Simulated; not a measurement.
# Sb2Na2TiO, PBE +U: a self-consistent calculation at fixed positions

Program: an electronic-structure code (development build), plane waves with its own PAW datasets. The cell is a crystal's, with a point defect. It was generated, and needn't be a real material.

## Input

Lengths are in Å, energies in eV and positions fractional. Keys for the starting density, mixing and convergence are left out.

```yaml
crystal:
  lattice:
    - [-0.0638, 4.158589, -0.012092]
    - [4.204096, -0.0638, 0.087477]
    - [1.895746, 2.071502, -8.216397]
  atoms:
    - { symbol: Sb, position: [0.079057, 0.111591, 0.744096] }
    - { symbol: Sb, position: [0.855484, 0.833591, 0.221196] }
    - { symbol: Na, position: [0.349964, 0.313042, 0.352849] }
    - { symbol: Na, position: [0.712673, 0.692018, 0.646215] }
    - { symbol: Ti, position: [0.025186, 0.501728, 0.003693] }
    - { symbol: O, position: [0.501718, 0.553758, 0.015269] }
kpoints:
  mp_grid: { grid: [5, 5, 3], shift: [0.0, 0.5, 0.0] }
magnetization:
  spin_polarized: true
scf:
  occupations: { method: fermi_dirac, width: 0.0454 }
hamiltonian:
  pseudopotentials: { kind: paw }
  xc: pbe
  hubbard:
    projectors: all-electron-ortho-atomic
    sites: [{ species: Ti, l: d, u_eff: 5.37 }]
basis:
  ecutwfc: 420
```

## Result

- Free energy: -19005.6598 eV per cell, -3167.6100 eV per atom (its zero depends on the PAW datasets)
- Energy extrapolated to zero smearing: -19005.6446 eV per cell
- Valence electrons: 66
- k-points at the start of the run: 38
- Spin: collinear
- Total spin moment of the cell: about 0.7 μB

Electrons near each atom are the smooth valence density's integral over a sphere (radii in Å: Sb 1.40, Na 1.40, Ti 1.40, O 0.95). The spheres may overlap, only waves up to 11 Å⁻¹ are summed, and the values aren't ionic charges. The spin moments are the program's own, from other spheres that don't overlap.

| Atom | Electrons | Spin moment, μB |
|---|---|---|
| Sb 1 | 13.09 | -0.07 |
| Sb 2 | 13.14 | -0.05 |
| Na 3 | 8.31 | -0.01 |
| Na 4 | 8.36 | -0.01 |
| Ti 5 | 10.82 | 0.75 |
| O 6 | 5.57 | -0.07 |

Eigenvalues of the Hubbard occupation matrices (spin up; spin down):

- Ti 5 3d: 0.09 0.10 0.26 0.39 0.96; 0.04 0.08 0.08 0.18 0.27

Long-wave Fourier components of the smooth valence density, as its integral over the cell times exp(-iG·r), in electrons:

| h k l | d, Å | Re | Im |
|---|---|---|---|
| 0 0 1 | 8.249 | 8.55 | -0.62 |
| 0 0 2 | 4.124 | -11.4 | -6.18 |
| 0 1 0 | 4.111 | -5.23 | 4.33 |
| 1 0 1 | 4.036 | 11.1 | 5.03 |
| 0 1 1 | 4.030 | -3.98 | 7.54 |
| 1 0 0 | 4.026 | 13.7 | 3.28 |
| 0 1 -1 | 3.407 | -13.1 | -0.11 |
| 1 0 2 | 3.324 | 4.64 | -8.58 |
| 1 0 -1 | 3.308 | 4.84 | -5.24 |
| 0 1 2 | 3.272 | -7.26 | -1.07 |
| 1 -1 0 | 3.000 | 27.6 | 0.67 |
| 1 1 1 | 2.911 | 25.0 | 4.87 |
| 1 -1 1 | 2.850 | -12.5 | 3.36 |
| 1 -1 -1 | 2.790 | -5.98 | 3.54 |

This state isn't known to be the ground state.
